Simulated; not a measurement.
# Si4Ir2Cl2, PBEsol: a self-consistent calculation at fixed positions

Program: an electronic-structure code (development build), plane waves with its own PAW datasets. The cell is a known structure type with other elements put in, then strained and with its atoms displaced. It was generated, and needn't be a real material.

## Input

Lengths are in Å, energies in eV and positions fractional. Keys for the starting density, mixing and convergence are left out.

```yaml
crystal:
  lattice:
    - [3.512622, 6.4e-05, -0.003543]
    - [1.756216, -5.18526, 0.007752]
    - [0.007732, 0.014082, -7.67943]
  atoms:
    - { symbol: Si, position: [0.622946, 0.779301, 0.949961] }
    - { symbol: Si, position: [0.381074, 0.228567, 0.454908] }
    - { symbol: Si, position: [0.41146, 0.216479, 0.048607] }
    - { symbol: Si, position: [0.621485, 0.777099, 0.549841] }
    - { symbol: Ir, position: [0.068633, 0.827133, 0.758516] }
    - { symbol: Ir, position: [0.941017, 0.163211, 0.252294] }
    - { symbol: Cl, position: [0.821921, 0.329138, 0.75148] }
    - { symbol: Cl, position: [0.162074, 0.680287, 0.248569] }
kpoints:
  mp_grid: { grid: [5, 4, 3], shift: [0.5, 0.0, 0.5] }
magnetization:
  spin_polarized: false
scf:
  occupations: { method: fermi_dirac }
  lower_state_search: "off"
hamiltonian:
  pseudopotentials: { kind: paw }
  xc: pbesol
basis:
  ecutwfc: 420
```

## Result

- Free energy: -28202.1568 eV per cell, -3525.2696 eV per atom (its zero depends on the PAW datasets)
- Energy extrapolated to zero smearing: -28202.0699 eV per cell
- Valence electrons: 64
- k-points at the start of the run: 31
- Spin: not polarised

Electrons near each atom are the smooth valence density's integral over a sphere (radii in Å: Si 1.40, Ir 1.40, Cl 1.28). The spheres may overlap, only waves up to 11 Å⁻¹ are summed, and the values aren't ionic charges.

| Atom | Electrons |
|---|---|
| Si 1 | 3.60 |
| Si 2 | 3.39 |
| Si 3 | 3.42 |
| Si 4 | 3.35 |
| Ir 5 | 16.27 |
| Ir 6 | 16.22 |
| Cl 7 | 6.15 |
| Cl 8 | 6.17 |

Long-wave Fourier components of the smooth valence density, as its integral over the cell times exp(-iG·r), in electrons:

| h k l | d, Å | Re | Im |
|---|---|---|---|
| 0 0 1 | 7.679 | 0.71 | 0.10 |
| 0 1 0 | 5.185 | 10.7 | 0.57 |
| 0 1 -1 | 4.305 | 16.6 | 1.75 |
| 0 1 1 | 4.290 | -15.9 | -0.10 |
| 0 0 2 | 3.840 | -27.5 | 1.61 |
| 1 0 0 | 3.327 | 19.9 | -0.16 |
| 1 1 0 | 3.327 | 17.7 | 0.35 |
| 0 1 -2 | 3.091 | -5.32 | -1.02 |
| 0 1 2 | 3.080 | -6.63 | 0.21 |
| 1 0 1 | 3.056 | 1.17 | -0.63 |
| 1 1 1 | 3.054 | -5.41 | 0.55 |
| 1 1 -1 | 3.052 | 6.23 | 0.51 |
| 1 0 -1 | 3.049 | -0.62 | 0.40 |
| 0 2 0 | 2.593 | -14.3 | -0.34 |

This state isn't known to be the ground state.
